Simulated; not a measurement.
# SbF2, PBE: a self-consistent calculation at fixed positions

Program: an electronic-structure code (development build), plane waves with its own PAW datasets. The system is an isolated atom, molecule or cluster in a periodic box.

## Input

Lengths are in Å, energies in eV and positions fractional. Keys for the starting density, mixing and convergence are left out.

```yaml
crystal:
  lattice:
    - [13.276027, 0.0, 0.0]
    - [0.0, 13.276027, 0.0]
    - [0.0, 0.0, 13.276027]
  atoms:
    - { symbol: Sb, position: [0.5, 0.5, 0.5] }
    - { symbol: F, position: [0.609473857, 0.5, 0.575945356] }
    - { symbol: F, position: [0.390526143, 0.5, 0.575945356] }
kpoints:
  mp_grid: { grid: [1, 1, 1], shift: [0.0, 0.0, 0.0] }
magnetization:
  spin_polarized: false
scf:
  occupations: { method: fermi_dirac, width: 0.0265 }
  lower_state_search: "off"
hamiltonian:
  pseudopotentials: { kind: paw }
  xc: pbe
basis:
  ecutwfc: 420
```

## Result

- Free energy: -8098.9216 eV per cell, -2699.6405 eV per atom (its zero depends on the PAW datasets)
- Energy extrapolated to zero smearing: -8098.9032 eV per cell
- Valence electrons: 29
- k-points at the start of the run: 1
- Spin: not polarised

Electrons near each atom are the smooth valence density's integral over a sphere (radii in Å: Sb 1.40, F 0.96). The spheres may overlap, only waves up to 11 Å⁻¹ are summed, and the values aren't ionic charges.

| Atom | Electrons |
|---|---|
| Sb 1 | 13.97 |
| F 2 | 6.79 |
| F 3 | 6.79 |

Long-wave Fourier components of the smooth valence density, as its integral over the cell times exp(-iG·r), in electrons:

| h k l | d, Å | Re | Im |
|---|---|---|---|
| 0 0 1 | 13.276 | -26.7 | 6.45 |
| 0 1 0 | 13.276 | -28.3 | 0.00 |
| 1 0 0 | 13.276 | -25.1 | 0.00 |
| 0 1 1 | 9.388 | 26.1 | -6.37 |
| 0 1 -1 | 9.388 | 26.1 | 6.37 |
| 1 0 1 | 9.388 | 23.3 | -4.87 |
| 1 0 -1 | 9.388 | 23.3 | 4.87 |
| 1 1 0 | 9.388 | 24.5 | 0.00 |
| 1 -1 0 | 9.388 | 24.5 | 0.00 |
| 1 1 1 | 7.665 | -22.7 | 4.81 |
| 1 1 -1 | 7.665 | -22.7 | -4.81 |
| 1 -1 1 | 7.665 | -22.7 | 4.81 |
| 1 -1 -1 | 7.665 | -22.7 | -4.81 |
| 0 0 2 | 6.638 | 20.7 | -10.9 |

This state isn't known to be the ground state.
